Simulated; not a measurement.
# O3B2K2, a composed functional: a self-consistent calculation at fixed positions

Program: an electronic-structure code (development build), plane waves with its own PAW datasets. The cell is a known structure type with other elements put in, then strained and with its atoms displaced. It was generated, and needn't be a real material.

## Input

Lengths are in Å, energies in eV and positions fractional. Keys for the starting density, mixing and convergence are left out.

```yaml
crystal:
  lattice:
    - [2.661081, 1.536499, 4.224161]
    - [-2.652057, 1.53218, 4.220058]
    - [0.000771, -3.065728, 4.221039]
  atoms:
    - { symbol: O, position: [0.996964, 0.001831, 0.489994] }
    - { symbol: O, position: [0.508083, 0.010921, 0.988014] }
    - { symbol: O, position: [0.999104, 0.488395, 0.007285] }
    - { symbol: B, position: [0.243404, 0.253941, 0.224638] }
    - { symbol: B, position: [0.769716, 0.767119, 0.755752] }
    - { symbol: K, position: [0.996274, 0.005479, 0.996818] }
    - { symbol: K, position: [0.49381, 0.510666, 0.489533] }
kpoints:
  mp_grid: { grid: [4, 4, 4], shift: [0.5, 0.0, 0.0] }
magnetization:
  spin_polarized: false
scf:
  occupations: { method: fermi_dirac }
  lower_state_search: "off"
hamiltonian:
  pseudopotentials: { kind: paw }
  xc: { exchange: { rpbe: 0.76, b88: 0.24 }, correlation: vwn5 }
basis:
  ecutwfc: 420
```

## Result

- Free energy: -5175.1594 eV per cell, -739.3085 eV per atom (its zero depends on the PAW datasets)
- Energy extrapolated to zero smearing: -5175.1333 eV per cell
- Valence electrons: 42
- k-points at the start of the run: 32
- Spin: not polarised

Electrons near each atom are the smooth valence density's integral over a sphere (radii in Å: O 0.95, B 1.15, K 1.40). The spheres may overlap, only waves up to 11 Å⁻¹ are summed, and the values aren't ionic charges.

| Atom | Electrons |
|---|---|
| O 1 | 5.64 |
| O 2 | 5.64 |
| O 3 | 5.65 |
| B 4 | 2.45 |
| B 5 | 2.48 |
| K 6 | 7.97 |
| K 7 | 7.94 |

Long-wave Fourier components of the smooth valence density, as its integral over the cell times exp(-iG·r), in electrons:

| h k l | d, Å | Re | Im |
|---|---|---|---|
| 1 0 0 | 4.329 | 5.63 | 0.28 |
| 0 0 1 | 4.323 | 5.67 | -0.48 |
| 0 1 0 | 4.320 | 5.49 | -0.62 |
| 1 1 1 | 4.222 | -16.6 | -0.47 |
| 1 1 0 | 3.723 | 3.99 | 0.37 |
| 1 0 1 | 3.723 | 3.90 | 0.11 |
| 0 1 1 | 3.721 | 3.93 | -0.42 |
| 1 0 -1 | 2.658 | 6.73 | 0.62 |
| 1 -1 0 | 2.657 | 6.67 | 1.10 |
| 0 1 -1 | 2.654 | 6.62 | -1.85 |
| 2 1 1 | 2.611 | 6.41 | -0.61 |
| 1 1 2 | 2.608 | 6.36 | 1.05 |
| 1 2 1 | 2.606 | 6.42 | 0.17 |
| 1 -1 -1 | 2.264 | -10.6 | 0.38 |

This state isn't known to be the ground state.
